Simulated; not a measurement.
# F24Ag4Pd4, r2SCAN: a self-consistent calculation at fixed positions

Program: an electronic-structure code (development build), plane waves with its own PAW datasets. The cell is strained, with displaced atoms. It was generated, and needn't be a real material.

## Input

Lengths are in Å, energies in eV and positions fractional. Keys for the starting density, mixing and convergence are left out.

```yaml
crystal:
  lattice:
    - [-0.154837, 8.5786, 0.011872]
    - [-5.004318, -0.025407, -0.01749]
    - [-2.230657, -1.253223, 9.403449]
  atoms:
    - { symbol: F, position: [0.186246, 0.823283, 0.112368] }
    - { symbol: F, position: [0.692469, 0.211038, 0.137794] }
    - { symbol: F, position: [0.332396, 0.750739, 0.878925] }
    - { symbol: F, position: [0.819814, 0.269257, 0.866537] }
    - { symbol: F, position: [0.996177, 0.497862, 0.378863] }
    - { symbol: F, position: [0.53915, 0.944903, 0.367515] }
    - { symbol: F, position: [0.473934, 0.027948, 0.633418] }
    - { symbol: F, position: [0.981353, 0.525261, 0.628715] }
    - { symbol: Ag, position: [0.253224, 0.250863, 0.50497] }
    - { symbol: Ag, position: [0.762376, 0.732978, 0.501077] }
    - { symbol: F, position: [0.360755, 0.510944, 0.374842] }
    - { symbol: F, position: [0.862252, 0.037863, 0.359717] }
    - { symbol: F, position: [0.107364, 0.975043, 0.639307] }
    - { symbol: F, position: [0.621498, 0.48189, 0.636269] }
    - { symbol: Ag, position: [0.004478, 0.966634, 0.999133] }
    - { symbol: Ag, position: [0.512896, 0.513048, 0.995706] }
    - { symbol: F, position: [0.21667, 0.956228, 0.361238] }
    - { symbol: F, position: [0.715213, 0.487108, 0.381431] }
    - { symbol: F, position: [0.274464, 0.576285, 0.63617] }
    - { symbol: F, position: [0.789829, 0.06406, 0.642771] }
    - { symbol: F, position: [0.48338, 0.750388, 0.123125] }
    - { symbol: F, position: [0.96686, 0.264779, 0.146929] }
    - { symbol: F, position: [0.017591, 0.709444, 0.889502] }
    - { symbol: F, position: [0.513013, 0.237467, 0.854309] }
    - { symbol: F, position: [0.33754, 0.245064, 0.148845] }
    - { symbol: F, position: [0.837143, 0.721279, 0.154216] }
    - { symbol: F, position: [0.175697, 0.263477, 0.87228] }
    - { symbol: F, position: [0.674892, 0.751576, 0.855137] }
    - { symbol: Pd, position: [0.363333, 0.878145, 0.251829] }
    - { symbol: Pd, position: [0.86154, 0.332119, 0.255626] }
    - { symbol: Pd, position: [0.149485, 0.604265, 0.752889] }
    - { symbol: Pd, position: [0.622376, 0.101193, 0.742499] }
kpoints:
  mp_grid: { grid: [2, 4, 2], shift: [0.0, 0.0, 0.5] }
magnetization:
  spin_polarized: false
scf:
  occupations: { method: gaussian, width: 0.1386 }
  lower_state_search: "off"
hamiltonian:
  pseudopotentials: { kind: paw }
  xc: r2scan
basis:
  ecutwfc: 500
```

## Result

- Free energy: -77756.5476 eV per cell, -2429.8921 eV per atom (its zero depends on the PAW datasets)
- Energy extrapolated to zero smearing: -77756.4320 eV per cell
- Valence electrons: 316
- k-points at the start of the run: 8
- Spin: not polarised

Electrons near each atom are the smooth valence density's integral over a sphere (radii in Å: F 0.96, Ag 1.40, Pd 1.40). The spheres may overlap, only waves up to 11 Å⁻¹ are summed, and the values aren't ionic charges.

| Atom | Electrons |
|---|---|
| F 1 | 6.80 |
| F 2 | 6.69 |
| F 3 | 6.68 |
| F 4 | 6.62 |
| F 5 | 6.70 |
| F 6 | 6.73 |
| F 7 | 6.91 |
| F 8 | 6.72 |
| Ag 9 | 17.97 |
| Ag 10 | 18.10 |
| F 11 | 6.77 |
| F 12 | 7.08 |
| F 13 | 6.71 |
| F 14 | 6.72 |
| Ag 15 | 18.37 |
| Ag 16 | 18.08 |
| F 17 | 6.74 |
| F 18 | 6.74 |
| F 19 | 6.87 |
| F 20 | 6.71 |
| F 21 | 6.78 |
| F 22 | 7.08 |
| F 23 | 6.78 |
| F 24 | 6.82 |
| F 25 | 6.71 |
| F 26 | 6.71 |
| F 27 | 6.74 |
| F 28 | 6.73 |
| Pd 29 | 18.24 |
| Pd 30 | 20.15 |
| Pd 31 | 18.60 |
| Pd 32 | 19.04 |

Long-wave Fourier components of the smooth valence density, as the integral over the cell of the density times exp(-iG·r), in electrons:

| h k l | d, Å | Re | Im |
|---|---|---|---|
| 0 0 1 | 9.413 | -1.85 | 1.33 |
| 1 0 0 | 8.507 | -0.38 | 1.79 |
| 1 0 -1 | 6.762 | -4.72 | 0.82 |
| 1 0 1 | 5.941 | 2.75 | -6.03 |
| 0 1 0 | 4.870 | 1.21 | 4.36 |
| 0 1 1 | 4.798 | 1.92 | -1.80 |
| 0 0 2 | 4.707 | -11.0 | 1.14 |
| 1 0 -2 | 4.364 | 4.94 | -2.47 |
| 1 1 0 | 4.306 | 9.91 | -2.84 |
| 2 0 0 | 4.254 | -12.9 | 4.47 |
| 1 -1 -1 | 4.224 | 5.39 | -0.52 |
| 1 -1 0 | 4.152 | -12.3 | -0.86 |
| 1 1 1 | 4.136 | -4.89 | -6.43 |
| 2 0 -1 | 4.079 | -12.9 | -8.34 |

This state isn't known to be the ground state.
